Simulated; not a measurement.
# F3Ti, r2SCAN: a self-consistent calculation at fixed positions

Program: an electronic-structure code (development build), plane waves with its own PAW datasets. The cell is a known structure type with other elements put in, at an estimated volume. It was generated, and needn't be a real material.

## Input

Lengths are in Å, energies in eV and positions fractional. Keys for the starting density, mixing and convergence are left out.

```yaml
crystal:
  lattice:
    - [3.9204263, 0.0, 0.0]
    - [0.0, 3.9204263, 0.0]
    - [0.0, 0.0, 3.9204263]
  atoms:
    - { symbol: F, position: [0.5, 0.0, 0.0] }
    - { symbol: F, position: [0.0, 0.5, 0.0] }
    - { symbol: F, position: [0.0, 0.0, 0.5] }
    - { symbol: Ti, position: [0.0, 0.0, 0.0] }
kpoints:
  mp_grid: { grid: [5, 5, 5], shift: [0.0, 0.0, 0.0] }
magnetization:
  spin_polarized: false
scf:
  occupations: { method: fermi_dirac }
  lower_state_search: "off"
hamiltonian:
  pseudopotentials: { kind: paw }
  xc: r2scan
basis:
  ecutwfc: 500
```

## Result

- Free energy: -4939.3153 eV per cell, -1234.8288 eV per atom (its zero depends on the PAW datasets)
- Energy extrapolated to zero smearing: -4939.2613 eV per cell
- Valence electrons: 33
- k-points at the start of the run: 10
- Spin: not polarised

Electrons near each atom are the smooth valence density's integral over a sphere (radii in Å: F 0.96, Ti 1.40). The spheres may overlap, only waves up to 11 Å⁻¹ are summed, and the values aren't ionic charges.

| Atom | Electrons |
|---|---|
| F 1 | 6.78 |
| F 2 | 6.78 |
| F 3 | 6.78 |
| Ti 4 | 11.57 |

Long-wave Fourier components of the smooth valence density, as its integral over the cell times exp(-iG·r), in electrons:

| h k l | d, Å | Re | Im |
|---|---|---|---|
| 0 0 1 | 3.920 | 14.5 | 0.00 |
| 0 1 0 | 3.920 | 14.5 | 0.00 |
| 1 0 0 | 3.920 | 14.5 | 0.00 |
| 0 1 1 | 2.772 | 1.47 | 0.00 |
| 0 1 -1 | 2.772 | 1.47 | 0.00 |
| 1 0 1 | 2.772 | 1.47 | 0.00 |
| 1 0 -1 | 2.772 | 1.47 | 0.00 |
| 1 1 0 | 2.772 | 1.47 | 0.00 |
| 1 -1 0 | 2.772 | 1.47 | 0.00 |
| 1 1 1 | 2.264 | -7.97 | 0.00 |
| 1 1 -1 | 2.264 | -7.97 | 0.00 |
| 1 -1 1 | 2.264 | -7.97 | 0.00 |
| 1 -1 -1 | 2.264 | -7.97 | 0.00 |
| 0 0 2 | 1.960 | 16.5 | 0.00 |

This state isn't known to be the ground state.
